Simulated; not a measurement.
# Dy2Pd6B2, PBE: a self-consistent calculation at fixed positions

Program: an electronic-structure code (development build), plane waves with its own PAW datasets. The cell is strained, with displaced atoms. It was generated, and needn't be a real material.

## Input

Lengths are in Å, energies in eV and positions fractional. Keys for the starting density, mixing and convergence are left out.

```yaml
crystal:
  lattice:
    - [4.213805, -0.023535, -4.198035]
    - [-0.008986, 4.171762, 0.014548]
    - [4.231362, 0.005562, 4.215592]
  atoms:
    - { symbol: Dy, position: [0.013829, 0.013189, 0.001112] }
    - { symbol: Dy, position: [0.502306, 0.018668, 0.498495] }
    - { symbol: Pd, position: [0.239668, 0.502197, 0.755114] }
    - { symbol: Pd, position: [0.744404, 0.507319, 0.258593] }
    - { symbol: Pd, position: [0.003989, 0.995519, 0.513914] }
    - { symbol: Pd, position: [0.495154, 0.011659, 0.007696] }
    - { symbol: Pd, position: [0.248906, 0.499716, 0.252099] }
    - { symbol: Pd, position: [0.767362, 0.494618, 0.754042] }
    - { symbol: B, position: [0.010262, 0.48485, 0.507179] }
    - { symbol: B, position: [0.493912, 0.485805, 0.025137] }
kpoints:
  mp_grid: { grid: [3, 4, 3], shift: [0.0, 0.5, 0.0] }
magnetization:
  spin_polarized: true
scf:
  occupations: { method: fermi_dirac }
hamiltonian:
  pseudopotentials: { kind: paw }
  xc: pbe
basis:
  ecutwfc: 420
```

## Result

- Free energy: -63364.8478 eV per cell, -6336.4848 eV per atom (its zero depends on the PAW datasets)
- Energy extrapolated to zero smearing: -63364.6122 eV per cell
- Valence electrons: 154
- k-points at the start of the run: 18
- Spin: collinear
- Total spin moment of the cell: about 9.5 μB

Electrons near each atom are the smooth valence density's integral over a sphere (radii in Å: Dy 1.40, Pd 1.40, B 1.15). The spheres may overlap, only waves up to 11 Å⁻¹ are summed, and the values aren't ionic charges. The spin moments are the program's own, from other spheres that don't overlap.

| Atom | Electrons | Spin moment, μB |
|---|---|---|
| Dy 1 | 17.94 | 4.64 |
| Dy 2 | 17.91 | 4.63 |
| Pd 3 | 17.61 | 0.01 |
| Pd 4 | 17.58 | 0.01 |
| Pd 5 | 17.62 | 0.01 |
| Pd 6 | 17.62 | 0.01 |
| Pd 7 | 17.69 | 0.01 |
| Pd 8 | 17.53 | 0.01 |
| B 9 | 3.41 | 0.01 |
| B 10 | 3.35 | 0.01 |

Long-wave Fourier components of the smooth valence density, as its integral over the cell times exp(-iG·r), in electrons:

| h k l | d, Å | Re | Im |
|---|---|---|---|
| 0 0 1 | 5.973 | -0.13 | 0.08 |
| 1 0 0 | 5.948 | 2.27 | -2.46 |
| 1 0 1 | 4.223 | -1.75 | 3.03 |
| 1 0 -1 | 4.207 | -1.78 | -7.56 |
| 0 1 0 | 4.172 | -2.06 | -3.75 |
| 1 -1 0 | 3.428 | -1.72 | -3.19 |
| 0 1 1 | 3.423 | 0.91 | -0.41 |
| 0 1 -1 | 3.417 | -0.50 | -1.30 |
| 1 1 0 | 3.403 | -1.94 | 0.23 |
| 0 0 2 | 2.986 | 4.33 | -0.75 |
| 1 -1 1 | 2.974 | 4.37 | -1.24 |
| 2 0 0 | 2.974 | 4.67 | -2.45 |
| 1 -1 -1 | 2.973 | 4.52 | 3.02 |
| 1 1 1 | 2.961 | 4.28 | -2.43 |

This state isn't known to be the ground state. An open f shell has many self-consistent states, and a run often ends in a higher one.
